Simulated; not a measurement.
# S3, a composed functional: a self-consistent calculation at fixed positions

Program: an electronic-structure code (development build), plane waves with its own PAW datasets. The cell is a known structure type with other elements put in, at an estimated volume. It was generated, and needn't be a real material.

## Input

Lengths are in Å, energies in eV and positions fractional. Keys for the starting density, mixing and convergence are left out.

```yaml
crystal:
  lattice:
    - [2.063249, 3.573652, 0.0]
    - [-2.063249, 3.573652, 0.0]
    - [0.0, 0.0, 4.68165]
  atoms:
    - { symbol: S, position: [0.2254, 0.7746, 0.33333] }
    - { symbol: S, position: [0.0, 0.2254, 0.66666] }
    - { symbol: S, position: [0.7746, 0.0, 0.0] }
kpoints:
  mp_grid: { grid: [3, 3, 2], shift: [0, 0, 0] }
magnetization:
  spin_polarized: false
scf:
  occupations: { method: fermi_dirac }
hamiltonian:
  pseudopotentials: { kind: paw }
  xc:
    exchange: pbe
    correlation: pbe
    exx: { coeff: 0.337, omega: 0.195 }
basis:
  ecutwfc: 420
```

## Result

The hybrid ran on the mesh above. Its free energy and density were then corrected to a 5×5×4 mesh, by adding the change that a PBE run showed between the two meshes.

- Free energy: -2707.0922 eV per cell, -902.3641 eV per atom (its zero depends on the PAW datasets)
- Valence electrons: 18
- k-points at the start of the run: 6
- Spin: not polarised

Electrons near each atom are the smooth valence density's integral over a sphere (radii in Å: S 1.32). The spheres may overlap, only waves up to 11 Å⁻¹ are summed, and the values aren't ionic charges.

| Atom | Electrons |
|---|---|
| S 1 | 5.17 |
| S 2 | 5.17 |
| S 3 | 5.16 |

Long-wave Fourier components of the smooth valence density, as its integral over the cell times exp(-iG·r), in electrons:

| h k l | d, Å | Re | Im |
|---|---|---|---|
| 0 1 0 | 3.574 | 4.16 | 0.00 |
| 1 0 0 | 3.574 | 4.16 | 0.00 |
| 1 1 0 | 3.574 | 4.16 | 0.00 |
| 0 1 1 | 2.841 | 5.82 | 0.00 |
| 0 1 -1 | 2.841 | -1.85 | 0.00 |
| 1 0 1 | 2.841 | -2.91 | 5.03 |
| 1 0 -1 | 2.841 | 0.92 | 1.60 |
| 1 1 1 | 2.841 | 0.92 | 1.60 |
| 1 1 -1 | 2.841 | -2.91 | 5.03 |
| 1 2 0 | 2.063 | -0.65 | 1.26 |
| 1 -1 0 | 2.063 | -0.65 | 1.26 |
| 2 1 0 | 2.063 | -0.65 | -1.26 |
| 0 1 2 | 1.958 | -0.88 | 0.00 |
| 0 1 -2 | 1.958 | 1.98 | 0.00 |

This state isn't known to be the ground state.
